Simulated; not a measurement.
# La3Mg3Au3, PBEsol: a self-consistent calculation at fixed positions

Program: an electronic-structure code (development build), plane waves with its own PAW datasets. The cell matches entry 7704961 of the Crystallography Open Database, at 0.992 times its volume per atom.

## Input

Lengths are in Å, energies in eV and positions fractional. Keys for the starting density, mixing and convergence are left out.

```yaml
crystal:
  lattice:
    - [7.77767833, 0.0, 0.0]
    - [-3.88883916, 6.73566733, 0.0]
    - [0.0, 0.0, 4.2438299]
  atoms:
    - { symbol: La, position: [0.58449, 0.0, 0.0] }
    - { symbol: La, position: [0.41551, 0.41551, 0.0] }
    - { symbol: La, position: [0.0, 0.58449, 0.0] }
    - { symbol: Mg, position: [0.239, 0.0, 0.5] }
    - { symbol: Mg, position: [0.761, 0.761, 0.5] }
    - { symbol: Mg, position: [0.0, 0.239, 0.5] }
    - { symbol: Au, position: [0.3333, 0.6667, 0.5] }
    - { symbol: Au, position: [0.6667, 0.3333, 0.5] }
    - { symbol: Au, position: [0.0, 0.0, 0.0] }
kpoints:
  mp_grid: { grid: [3, 3, 4], shift: [0.0, 0.0, 0.5] }
magnetization:
  spin_polarized: false
scf:
  occupations: { method: fermi_dirac, width: 0.0223 }
  lower_state_search: "off"
hamiltonian:
  pseudopotentials: { kind: paw }
  xc: pbesol
basis:
  ecutwfc: 420
```

## Result

- Free energy: -63246.9872 eV per cell, -7027.4430 eV per atom (its zero depends on the PAW datasets)
- Energy extrapolated to zero smearing: -63246.9750 eV per cell
- Valence electrons: 120
- k-points at the start of the run: 8
- Spin: not polarised

Electrons near each atom are the smooth valence density's integral over a sphere (radii in Å: La 1.40, Mg 1.40, Au 1.40). The spheres may overlap, only waves up to 11 Å⁻¹ are summed, and the values aren't ionic charges.

| Atom | Electrons |
|---|---|
| La 1 | 8.20 |
| La 2 | 8.20 |
| La 3 | 8.20 |
| Mg 4 | 8.99 |
| Mg 5 | 8.99 |
| Mg 6 | 8.99 |
| Au 7 | 17.90 |
| Au 8 | 17.90 |
| Au 9 | 17.91 |

Long-wave Fourier components of the smooth valence density, as its integral over the cell times exp(-iG·r), in electrons:

| h k l | d, Å | Re | Im |
|---|---|---|---|
| 0 1 0 | 6.736 | 4.06 | 0.00 |
| 1 0 0 | 6.736 | 4.06 | 0.00 |
| 1 -1 0 | 6.736 | 4.04 | 0.00 |
| 0 0 1 | 4.244 | -20.3 | 0.00 |
| 1 1 0 | 3.889 | 28.5 | -3.84 |
| 1 -2 0 | 3.889 | 28.5 | -3.84 |
| 2 -1 0 | 3.889 | 28.5 | 3.84 |
| 0 1 1 | 3.591 | 14.5 | 0.00 |
| 0 1 -1 | 3.591 | 14.5 | 0.00 |
| 1 0 1 | 3.591 | 14.5 | 0.00 |
| 1 0 -1 | 3.591 | 14.5 | 0.00 |
| 1 -1 1 | 3.591 | 14.5 | 0.00 |
| 1 -1 -1 | 3.591 | 14.5 | 0.00 |
| 0 2 0 | 3.368 | 2.10 | 0.00 |

This state isn't known to be the ground state.
